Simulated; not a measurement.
# Sc2SiSm2, PBE: a self-consistent calculation at fixed positions

Program: an electronic-structure code (development build), plane waves with its own PAW datasets. The cell is a crystal's, with a point defect. It was generated, and needn't be a real material.

## Input

Lengths are in Å, energies in eV and positions fractional. Keys for the starting density, mixing and convergence are left out.

```yaml
crystal:
  lattice:
    - [0.006183, 4.302929, -0.001926]
    - [4.3198, 0.006183, 0.004961]
    - [2.153921, 2.158078, -7.875118]
  atoms:
    - { symbol: Sc, position: [0.572927, 0.020074, 0.991486] }
    - { symbol: Sc, position: [0.024674, 0.531064, 0.945545] }
    - { symbol: Si, position: [0.801067, 0.89861, 0.237622] }
    - { symbol: Sm, position: [0.333302, 0.317189, 0.322765], spin: 5.0 }
    - { symbol: Sm, position: [0.730712, 0.636651, 0.623972], spin: 5.0 }
kpoints:
  mp_grid: { grid: [4, 4, 3], shift: [0.0, 0.0, 0.5] }
magnetization:
  spin_polarized: true
scf:
  occupations: { method: fermi_dirac }
hamiltonian:
  pseudopotentials: { kind: paw }
  xc: pbe
basis:
  ecutwfc: 420
```

## Result

- Free energy: -21396.5263 eV per cell, -4279.3053 eV per atom (its zero depends on the PAW datasets)
- Energy extrapolated to zero smearing: -21396.2252 eV per cell
- Valence electrons: 58
- k-points at the start of the run: 26
- Spin: collinear
- Total spin moment of the cell: about 13.4 μB

Electrons near each atom are the smooth valence density's integral over a sphere (radii in Å: Sc 1.40, Si 1.40, Sm 1.40). The spheres may overlap, only waves up to 11 Å⁻¹ are summed, and the values aren't ionic charges. The spin moments are the program's own, from other spheres that don't overlap.

| Atom | Electrons | Spin moment, μB |
|---|---|---|
| Sc 1 | 9.64 | 0.15 |
| Sc 2 | 9.49 | 0.32 |
| Si 3 | 3.35 | -0.04 |
| Sm 4 | 13.77 | 5.59 |
| Sm 5 | 13.75 | 5.87 |

Long-wave Fourier components of the smooth valence density, as its integral over the cell times exp(-iG·r), in electrons:

| h k l | d, Å | Re | Im |
|---|---|---|---|
| 0 0 1 | 7.877 | 3.11 | -2.35 |
| 0 1 0 | 4.168 | -10.1 | 0.06 |
| 0 1 1 | 4.163 | -6.42 | -5.96 |
| 1 0 1 | 4.152 | -10.5 | 4.67 |
| 1 0 0 | 4.150 | -5.63 | 5.85 |
| 0 0 2 | 3.938 | 5.00 | 3.14 |
| 0 1 -1 | 3.340 | 19.1 | 3.04 |
| 0 1 2 | 3.332 | 16.1 | 4.25 |
| 1 0 2 | 3.330 | 18.2 | 7.02 |
| 1 0 -1 | 3.327 | 15.6 | -5.94 |
| 1 1 1 | 3.053 | 7.01 | 5.69 |
| 1 -1 0 | 3.044 | 4.86 | -3.33 |
| 1 1 0 | 2.848 | -21.4 | 6.67 |
| 1 1 2 | 2.846 | -19.1 | -2.30 |

This state isn't known to be the ground state. An open f shell has many self-consistent states, and a run often ends in a higher one.
